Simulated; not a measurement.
# N2Ti2I2, BLYP: a self-consistent calculation at fixed positions

Program: an electronic-structure code (development build), plane waves with its own PAW datasets. The cell matches entry 1537488 of the Crystallography Open Database, at 1.032 times its volume per atom.

## Input

Lengths are in Å, energies in eV and positions fractional. Keys for the starting density, mixing and convergence are left out.

```yaml
crystal:
  lattice:
    - [3.98326886, 0.0, 0.0]
    - [0.0, 3.55269983, 0.0]
    - [0.0, 0.0, 9.05104609]
  atoms:
    - { symbol: "N", position: [0.0, 0.0, 0.97] }
    - { symbol: "N", position: [0.5, 0.5, 0.03] }
    - { symbol: Ti, position: [0.0, 0.5, 0.08] }
    - { symbol: Ti, position: [0.5, 0.0, 0.92] }
    - { symbol: I, position: [0.0, 0.0, 0.315] }
    - { symbol: I, position: [0.5, 0.5, 0.685] }
kpoints:
  mp_grid: { grid: [5, 5, 2], shift: [0.0, 0.0, 0.5] }
magnetization:
  spin_polarized: false
scf:
  occupations: { method: fermi_dirac }
  lower_state_search: "off"
hamiltonian:
  pseudopotentials: { kind: paw }
  xc: blyp
basis:
  ecutwfc: 420
```

## Result

- Free energy: -20851.0927 eV per cell, -3475.1821 eV per atom (its zero depends on the PAW datasets)
- Energy extrapolated to zero smearing: -20851.0867 eV per cell
- Valence electrons: 68
- k-points at the start of the run: 9
- Spin: not polarised

Electrons near each atom are the smooth valence density's integral over a sphere (radii in Å: N 1.02, Ti 1.40, I 1.40). The spheres may overlap, only waves up to 11 Å⁻¹ are summed, and the values aren't ionic charges.

| Atom | Electrons |
|---|---|
| N 1 | 4.98 |
| N 2 | 4.98 |
| Ti 3 | 11.40 |
| Ti 4 | 11.40 |
| I 5 | 15.17 |
| I 6 | 15.17 |

Long-wave Fourier components of the smooth valence density, as its integral over the cell times exp(-iG·r), in electrons:

| h k l | d, Å | Re | Im |
|---|---|---|---|
| 0 0 1 | 9.051 | 16.4 | 0.00 |
| 0 0 2 | 4.526 | -0.26 | 0.00 |
| 1 0 1 | 3.646 | 0.00 | -28.0 |
| 1 0 -1 | 3.646 | 0.00 | 28.0 |
| 0 1 1 | 3.307 | 0.00 | -11.3 |
| 0 1 -1 | 3.307 | 0.00 | 11.3 |
| 0 0 3 | 3.017 | 26.0 | 0.00 |
| 1 0 2 | 2.990 | 0.00 | 5.01 |
| 1 0 -2 | 2.990 | 0.00 | -5.01 |
| 0 1 2 | 2.795 | 0.00 | 27.8 |
| 0 1 -2 | 2.795 | 0.00 | -27.8 |
| 1 1 0 | 2.651 | 11.3 | 0.00 |
| 1 -1 0 | 2.651 | 11.3 | 0.00 |
| 1 1 1 | 2.544 | -12.0 | 0.00 |

This state isn't known to be the ground state.
